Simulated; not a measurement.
# TiF6K2, PBE: a self-consistent calculation at fixed positions

Program: an electronic-structure code (development build), plane waves with its own PAW datasets. The cell is a known structure type with other elements put in, then strained and with its atoms displaced. It was generated, and needn't be a real material.

## Input

Lengths are in Å, energies in eV and positions fractional. Keys for the starting density, mixing and convergence are left out.

```yaml
crystal:
  lattice:
    - [2.958798, 5.111719, 0.030256]
    - [-2.953844, 5.108859, 0.018683]
    - [0.009152, 0.022343, 4.67375]
  atoms:
    - { symbol: Ti, position: [0.987399, 0.015704, 0.011604] }
    - { symbol: F, position: [0.15756, 0.707141, 0.220449] }
    - { symbol: F, position: [0.144301, 0.16483, 0.223111] }
    - { symbol: F, position: [0.690155, 0.160626, 0.209679] }
    - { symbol: F, position: [0.847408, 0.298765, 0.811976] }
    - { symbol: F, position: [0.316185, 0.847284, 0.785341] }
    - { symbol: F, position: [0.84353, 0.842662, 0.818243] }
    - { symbol: K, position: [0.342678, 0.331414, 0.684935] }
    - { symbol: K, position: [0.65921, 0.663545, 0.345986] }
kpoints:
  mp_grid: { grid: [4, 4, 4], shift: [0.5, 0.0, 0.5] }
magnetization:
  spin_polarized: false
scf:
  occupations: { method: fermi_dirac, width: 0.0113 }
  lower_state_search: "off"
hamiltonian:
  pseudopotentials: { kind: paw }
  xc: pbe
basis:
  ecutwfc: 420
```

## Result

- Free energy: -10437.4839 eV per cell, -1159.7204 eV per atom (its zero depends on the PAW datasets)
- Energy extrapolated to zero smearing: -10437.4839 eV per cell
- Valence electrons: 72
- k-points at the start of the run: 32
- Spin: not polarised

Electrons near each atom are the smooth valence density's integral over a sphere (radii in Å: Ti 1.40, F 0.96, K 1.40). The spheres may overlap, only waves up to 11 Å⁻¹ are summed, and the values aren't ionic charges.

| Atom | Electrons |
|---|---|
| Ti 1 | 13.07 |
| F 2 | 6.73 |
| F 3 | 6.73 |
| F 4 | 6.76 |
| F 5 | 6.79 |
| F 6 | 6.71 |
| F 7 | 6.73 |
| K 8 | 7.80 |
| K 9 | 7.80 |

Long-wave Fourier components of the smooth valence density, as its integral over the cell times exp(-iG·r), in electrons:

| h k l | d, Å | Re | Im |
|---|---|---|---|
| 1 0 0 | 5.120 | 11.8 | 0.97 |
| 0 1 0 | 5.116 | 12.9 | -1.20 |
| 1 1 0 | 5.110 | 13.8 | -0.95 |
| 0 0 1 | 4.674 | 13.0 | -0.84 |
| 1 0 1 | 3.466 | 14.1 | 0.32 |
| 1 1 1 | 3.465 | 11.5 | -0.60 |
| 0 1 1 | 3.453 | 13.1 | -2.13 |
| 0 1 -1 | 3.448 | 12.7 | -1.12 |
| 1 0 -1 | 3.438 | 12.9 | 3.99 |
| 1 1 -1 | 3.432 | 13.4 | 2.97 |
| 1 -1 0 | 2.956 | 6.59 | 1.62 |
| 2 1 0 | 2.953 | 6.44 | 0.05 |
| 1 2 0 | 2.951 | 6.98 | -0.70 |
| 2 0 0 | 2.560 | -11.2 | 1.21 |

This state isn't known to be the ground state.
